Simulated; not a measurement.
# Al2Rb2O4, r2SCAN: a self-consistent calculation at fixed positions

Program: an electronic-structure code (development build), plane waves with its own PAW datasets. The cell is a known structure type with other elements put in, at an estimated volume, with no exact symmetry. It was generated, and needn't be a real material.

## Input

Lengths are in Å, energies in eV and positions fractional. Keys for the starting density, mixing and convergence are left out.

```yaml
crystal:
  lattice:
    - [0.03769039, 4.07604228, 4.08314587]
    - [4.22264399, -0.0060654, 4.12690166]
    - [4.23715242, 4.1343065, -0.02057383]
  atoms:
    - { symbol: Al, position: [0.125892, 0.125878, 0.118644] }
    - { symbol: Al, position: [0.866387, 0.88348, 0.865671] }
    - { symbol: Rb, position: [0.376656, 0.378475, 0.359584] }
    - { symbol: Rb, position: [0.626083, 0.607538, 0.636178] }
    - { symbol: O, position: [0.001216, 0.992678, 0.014135] }
    - { symbol: O, position: [0.503289, 0.996566, 0.013195] }
    - { symbol: O, position: [0.01137, 0.991586, 0.484429] }
    - { symbol: O, position: [0.00433, 0.507496, 0.981421] }
kpoints:
  mp_grid: { grid: [4, 4, 4], shift: [0.0, 0.5, 0.5] }
magnetization:
  spin_polarized: false
scf:
  occupations: { method: fermi_dirac }
  lower_state_search: "off"
hamiltonian:
  pseudopotentials: { kind: paw }
  xc: r2scan
basis:
  ecutwfc: 500
```

## Result

- Free energy: -9922.2466 eV per cell, -1240.2808 eV per atom (its zero depends on the PAW datasets)
- Energy extrapolated to zero smearing: -9922.2466 eV per cell
- Valence electrons: 48
- k-points at the start of the run: 32
- Spin: not polarised

Electrons near each atom are the smooth valence density's integral over a sphere (radii in Å: Al 1.40, Rb 1.40, O 0.95). The spheres may overlap, only waves up to 11 Å⁻¹ are summed, and the values aren't ionic charges.

| Atom | Electrons |
|---|---|
| Al 1 | 4.18 |
| Al 2 | 3.83 |
| Rb 3 | 7.45 |
| Rb 4 | 7.45 |
| O 5 | 5.79 |
| O 6 | 5.83 |
| O 7 | 5.79 |
| O 8 | 5.78 |

Long-wave Fourier components of the smooth valence density, as the integral over the cell of the density times exp(-iG·r), in electrons:

| h k l | d, Å | Re | Im |
|---|---|---|---|
| 0 0 1 | 4.821 | 5.01 | -0.90 |
| 0 1 0 | 4.799 | 3.76 | 0.48 |
| 1 1 1 | 4.788 | -4.14 | -0.16 |
| 1 0 0 | 4.731 | 4.22 | -0.37 |
| 0 1 1 | 4.211 | -0.11 | -1.80 |
| 1 1 0 | 4.115 | 0.77 | 0.53 |
| 1 0 1 | 4.108 | -1.01 | 0.37 |
| 1 1 2 | 2.959 | -8.78 | -0.39 |
| 1 2 1 | 2.951 | -8.72 | -1.15 |
| 1 0 -1 | 2.935 | 8.67 | 0.03 |
| 0 1 -1 | 2.930 | 8.62 | 2.24 |
| 1 -1 0 | 2.922 | 8.58 | -1.08 |
| 2 1 1 | 2.885 | -8.48 | -1.23 |
| 1 2 2 | 2.537 | 12.2 | 1.99 |

This state isn't known to be the ground state.
